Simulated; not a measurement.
# Cl6W2, PBEsol: a self-consistent calculation at fixed positions

Program: an electronic-structure code (development build), plane waves with its own PAW datasets. The cell is a known structure type with other elements put in, at an estimated volume. It was generated, and needn't be a real material.

## Input

Lengths are in Å, energies in eV and positions fractional. Keys for the starting density, mixing and convergence are left out.

```yaml
crystal:
  lattice:
    - [3.154795, 5.464264, 0.0]
    - [-3.154795, 5.464264, 0.0]
    - [0.0, 0.0, 5.077248]
  atoms:
    - { symbol: Cl, position: [0.833, 0.833, 0.25] }
    - { symbol: Cl, position: [0.167, 0.666, 0.75] }
    - { symbol: Cl, position: [0.334, 0.833, 0.25] }
    - { symbol: Cl, position: [0.167, 0.167, 0.75] }
    - { symbol: Cl, position: [0.833, 0.334, 0.25] }
    - { symbol: Cl, position: [0.666, 0.167, 0.75] }
    - { symbol: W, position: [0.3333, 0.3334, 0.25] }
    - { symbol: W, position: [0.6666, 0.6667, 0.75] }
kpoints:
  mp_grid: { grid: [4, 4, 4], shift: [0.0, 0.0, 0.5] }
magnetization:
  spin_polarized: false
scf:
  occupations: { method: fermi_dirac }
  lower_state_search: "off"
hamiltonian:
  pseudopotentials: { kind: paw }
  xc: pbesol
basis:
  ecutwfc: 420
```

## Result

- Free energy: -26868.6051 eV per cell, -3358.5756 eV per atom (its zero depends on the PAW datasets)
- Energy extrapolated to zero smearing: -26868.3186 eV per cell
- Valence electrons: 70
- k-points at the start of the run: 14
- Spin: not polarised

Electrons near each atom are the smooth valence density's integral over a sphere (radii in Å: Cl 1.28, W 1.40). The spheres may overlap, only waves up to 11 Å⁻¹ are summed, and the values aren't ionic charges.

| Atom | Electrons |
|---|---|
| Cl 1 | 6.04 |
| Cl 2 | 6.04 |
| Cl 3 | 6.04 |
| Cl 4 | 6.04 |
| Cl 5 | 6.04 |
| Cl 6 | 6.04 |
| W 7 | 11.56 |
| W 8 | 11.56 |

Long-wave Fourier components of the smooth valence density, as the integral over the cell of the density times exp(-iG·r), in electrons:

| h k l | d, Å | Re | Im |
|---|---|---|---|
| 0 1 0 | 5.464 | -5.41 | 0.00 |
| 1 0 0 | 5.464 | -5.41 | 0.00 |
| 1 1 0 | 5.464 | -5.40 | 0.00 |
| 0 1 1 | 3.720 | -7.39 | 0.00 |
| 0 1 -1 | 3.720 | 7.39 | 0.00 |
| 1 0 1 | 3.720 | -7.39 | 0.00 |
| 1 0 -1 | 3.720 | 7.39 | 0.00 |
| 1 1 1 | 3.720 | 7.39 | 0.00 |
| 1 1 -1 | 3.720 | -7.39 | 0.00 |
| 1 -1 0 | 3.155 | 7.74 | 0.01 |
| 1 2 0 | 3.155 | 7.74 | 0.00 |
| 2 1 0 | 3.155 | 7.74 | 0.00 |
| 0 2 0 | 2.732 | -15.3 | 0.00 |
| 2 0 0 | 2.732 | -15.3 | 0.00 |

This state isn't known to be the ground state.
